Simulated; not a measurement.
# Sr4Fe2F2O6, PBE: a self-consistent calculation at fixed positions

Program: an electronic-structure code (development build), plane waves with its own PAW datasets. The cell is a slab in vacuum. It was generated, and needn't be a real material.

## Input

Lengths are in Å, energies in eV and positions fractional. Keys for the starting density, mixing and convergence are left out.

```yaml
crystal:
  lattice:
    - [3.899239, 0.0, 0.0]
    - [-0.20258, -14.054948, 0.0]
    - [0.0, 0.0, 15.26346]
  atoms:
    - { symbol: Sr, position: [0.259941, 0.088446, 0.11702] }
    - { symbol: Sr, position: [0.795399, 0.825205, 0.184199] }
    - { symbol: Sr, position: [0.28433, 0.342365, 0.197138] }
    - { symbol: Sr, position: [0.779162, 0.568737, 0.112817] }
    - { symbol: Fe, position: [0.749465, 0.271316, 0.033576] }
    - { symbol: Fe, position: [0.256132, 0.715845, 0.02227] }
    - { symbol: F, position: [0.797842, 0.002856, 0.231554] }
    - { symbol: F, position: [0.269598, 0.91011, 0.073592] }
    - { symbol: O, position: [0.778379, 0.202168, 0.146237] }
    - { symbol: O, position: [0.247086, 0.242917, 0.019058] }
    - { symbol: O, position: [0.296065, 0.702701, 0.153503] }
    - { symbol: O, position: [0.763546, 0.738608, 0.027737] }
    - { symbol: O, position: [0.77776, 0.41495, 0.050658] }
    - { symbol: O, position: [0.305349, 0.517528, 0.240201] }
kpoints:
  mp_grid: { grid: [5, 2, 1], shift: [0.0, 0.5, 0.0] }
magnetization:
  spin_polarized: false
scf:
  occupations: { method: fermi_dirac }
  lower_state_search: "off"
hamiltonian:
  pseudopotentials: { kind: paw }
  xc: pbe
basis:
  ecutwfc: 420
```

## Result

- Free energy: -28161.2924 eV per cell, -2011.5209 eV per atom (its zero depends on the PAW datasets)
- Energy extrapolated to zero smearing: -28160.9989 eV per cell
- Valence electrons: 122
- k-points at the start of the run: 5
- Spin: not polarised

Electrons near each atom are the smooth valence density's integral over a sphere (radii in Å: Sr 1.40, Fe 1.40, F 0.96, O 0.95). The spheres may overlap, only waves up to 11 Å⁻¹ are summed, and the values aren't ionic charges.

| Atom | Electrons |
|---|---|
| Sr 1 | 7.98 |
| Sr 2 | 7.96 |
| Sr 3 | 7.97 |
| Sr 4 | 8.05 |
| Fe 5 | 15.66 |
| Fe 6 | 15.53 |
| F 7 | 6.64 |
| F 8 | 6.64 |
| O 9 | 5.56 |
| O 10 | 5.52 |
| O 11 | 5.51 |
| O 12 | 5.54 |
| O 13 | 5.47 |
| O 14 | 5.39 |

Long-wave Fourier components of the smooth valence density, as its integral over the cell times exp(-iG·r), in electrons:

| h k l | d, Å | Re | Im |
|---|---|---|---|
| 0 0 1 | 15.264 | 84.2 | -65.2 |
| 0 1 0 | 14.055 | -5.40 | 0.54 |
| 0 1 1 | 10.339 | -4.84 | 0.47 |
| 0 1 -1 | 10.339 | -5.24 | 0.09 |
| 0 0 2 | 7.632 | 21.7 | -64.4 |
| 0 2 0 | 7.027 | -29.1 | 0.03 |
| 0 1 2 | 6.707 | -5.72 | -0.63 |
| 0 1 -2 | 6.707 | -5.56 | 0.05 |
| 0 2 1 | 6.383 | -32.9 | -1.07 |
| 0 2 -1 | 6.383 | -34.9 | -2.54 |
| 0 2 2 | 5.170 | -36.7 | 9.66 |
| 0 2 -2 | 5.170 | -31.9 | -15.1 |
| 0 0 3 | 5.088 | 3.33 | -27.2 |
| 0 1 3 | 4.784 | -8.21 | 0.34 |

This state isn't known to be the ground state.
